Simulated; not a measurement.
# La2O2Br2NiBi2H2, a composed functional: a self-consistent calculation at fixed positions

Program: an electronic-structure code (development build), plane waves with its own PAW datasets. The cell is a stack of two films. It was generated, and needn't be a real material.

## Input

Lengths are in Å, energies in eV and positions fractional. Keys for the starting density, mixing and convergence are left out.

```yaml
crystal:
  lattice:
    - [6.66254, -0.016026, -0.006704]
    - [0.00986, -4.072291, 0.022191]
    - [-0.008395, -0.045169, 8.055416]
  atoms:
    - { symbol: La, position: [0.057091, 0.570682, 0.419873] }
    - { symbol: La, position: [0.719759, 0.062089, 0.135241] }
    - { symbol: O, position: [0.907396, 0.044604, 0.424039] }
    - { symbol: O, position: [0.878903, 0.581776, 0.15844] }
    - { symbol: Br, position: [0.534261, 0.585175, 0.40849] }
    - { symbol: Br, position: [0.245381, 0.101736, 0.122493] }
    - { symbol: Ni, position: [0.39775, 0.629933, 0.89678] }
    - { symbol: Bi, position: [0.606931, 0.617372, 0.61527] }
    - { symbol: Bi, position: [0.169447, 0.114256, 0.740872] }
    - { symbol: H, position: [0.870744, 0.649591, 0.635368] }
    - { symbol: H, position: [0.926223, 0.1717, 0.757031] }
kpoints:
  mp_grid: { grid: [3, 5, 3], shift: [0.0, 0.0, 0.0] }
magnetization:
  spin_polarized: true
scf:
  occupations: { method: cold, width: 0.0129 }
hamiltonian:
  pseudopotentials: { kind: paw }
  xc: { exchange: r2scan, correlation: pbe }
basis:
  ecutwfc: 500
```

## Result

- Free energy: -49935.3934 eV per cell, -4539.5812 eV per atom (its zero depends on the PAW datasets)
- Energy extrapolated to zero smearing: -49935.3934 eV per cell
- Valence electrons: 98
- k-points at the start of the run: 23
- Spin: collinear
- Total spin moment of the cell: about 0.9 μB

Electrons near each atom are the smooth valence density's integral over a sphere (radii in Å: La 1.40, O 0.95, Br 1.40, Ni 1.38, Bi 1.40, H 0.66). The spheres may overlap, only waves up to 11 Å⁻¹ are summed, and the values aren't ionic charges. The spin moments are the program's own, from other spheres that don't overlap.

| Atom | Electrons | Spin moment, μB |
|---|---|---|
| La 1 | 8.38 | 0.02 |
| La 2 | 8.22 | -0.03 |
| O 3 | 5.73 | 0.01 |
| O 4 | 5.72 | 0.00 |
| Br 5 | 8.13 | 0.01 |
| Br 6 | 6.15 | 0.04 |
| Ni 7 | 17.23 | 0.74 |
| Bi 8 | 14.09 | 0.00 |
| Bi 9 | 13.06 | 0.01 |
| H 10 | 0.73 | 0.01 |
| H 11 | 0.72 | 0.00 |

Long-wave Fourier components of the smooth valence density, as its integral over the cell times exp(-iG·r), in electrons:

| h k l | d, Å | Re | Im |
|---|---|---|---|
| 0 0 1 | 8.055 | -2.42 | 7.94 |
| 1 0 0 | 6.662 | -5.74 | -4.48 |
| 1 0 -1 | 5.139 | -25.2 | 1.11 |
| 1 0 1 | 5.129 | 7.35 | -23.5 |
| 0 1 0 | 4.072 | -9.93 | 12.2 |
| 0 0 2 | 4.027 | -0.85 | 0.75 |
| 0 1 1 | 3.650 | -1.19 | -4.01 |
| 0 1 -1 | 3.618 | 6.22 | 3.79 |
| 1 1 0 | 3.482 | 11.5 | -17.4 |
| 1 -1 0 | 3.467 | 19.0 | 12.8 |
| 1 0 -2 | 3.450 | -23.2 | 7.99 |
| 1 0 2 | 3.443 | 9.65 | 1.17 |
| 2 0 0 | 3.331 | 2.75 | 1.89 |
| 1 1 1 | 3.206 | 21.0 | 12.9 |

This state isn't known to be the ground state.
